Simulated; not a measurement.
# Hf2Pb4, PBE: a self-consistent calculation at fixed positions

Program: an electronic-structure code (development build), plane waves with its own PAW datasets. The cell is a known structure type with other elements put in, then strained and with its atoms displaced. It was generated, and needn't be a real material.

## Input

Lengths are in Å, energies in eV and positions fractional. Keys for the starting density, mixing and convergence are left out.

```yaml
crystal:
  lattice:
    - [0.097451, 4.46687, 4.639635]
    - [4.466459, 0.06363, 4.673457]
    - [4.424901, 4.459134, 0.105188]
  atoms:
    - { symbol: Hf, position: [0.033233, 0.979848, 0.965073] }
    - { symbol: Hf, position: [0.286417, 0.229614, 0.247222] }
    - { symbol: Pb, position: [0.644316, 0.612563, 0.620002] }
    - { symbol: Pb, position: [0.127766, 0.688053, 0.59172] }
    - { symbol: Pb, position: [0.625382, 0.638622, 0.140115] }
    - { symbol: Pb, position: [0.629129, 0.119649, 0.641372] }
kpoints:
  mp_grid: { grid: [4, 4, 4], shift: [0.5, 0.0, 0.0] }
magnetization:
  spin_polarized: false
scf:
  occupations: { method: fermi_dirac }
  lower_state_search: "off"
hamiltonian:
  pseudopotentials: { kind: paw }
  xc: pbe
basis:
  ecutwfc: 420
```

## Result

- Free energy: -79064.2115 eV per cell, -13177.3686 eV per atom (its zero depends on the PAW datasets)
- Energy extrapolated to zero smearing: -79064.1049 eV per cell
- Valence electrons: 108
- k-points at the start of the run: 32
- Spin: not polarised

Electrons near each atom are the smooth valence density's integral over a sphere (radii in Å: Hf 1.40, Pb 1.40). The spheres may overlap, only waves up to 11 Å⁻¹ are summed, and the values aren't ionic charges.

| Atom | Electrons |
|---|---|
| Hf 1 | 23.56 |
| Hf 2 | 23.55 |
| Pb 3 | 12.05 |
| Pb 4 | 12.10 |
| Pb 5 | 12.08 |
| Pb 6 | 12.08 |

Long-wave Fourier components of the smooth valence density, as its integral over the cell times exp(-iG·r), in electrons:

| h k l | d, Å | Re | Im |
|---|---|---|---|
| 1 1 1 | 5.269 | 4.85 | 13.5 |
| 0 1 0 | 5.170 | 13.2 | -0.90 |
| 1 0 0 | 5.118 | 2.14 | -9.60 |
| 0 0 1 | 5.109 | 4.78 | -3.68 |
| 1 1 0 | 4.602 | 2.77 | -0.42 |
| 1 0 1 | 4.431 | -2.70 | 4.58 |
| 0 1 1 | 4.395 | 0.71 | 4.13 |
| 1 2 1 | 3.228 | 33.7 | -1.10 |
| 2 1 1 | 3.217 | 35.1 | -6.41 |
| 0 1 -1 | 3.167 | 34.0 | -4.90 |
| 1 1 2 | 3.140 | 34.4 | 5.57 |
| 1 0 -1 | 3.131 | 33.2 | -11.2 |
| 1 -1 0 | 3.101 | 33.3 | -15.3 |
| 2 2 1 | 2.793 | 20.2 | -26.5 |

This state isn't known to be the ground state.
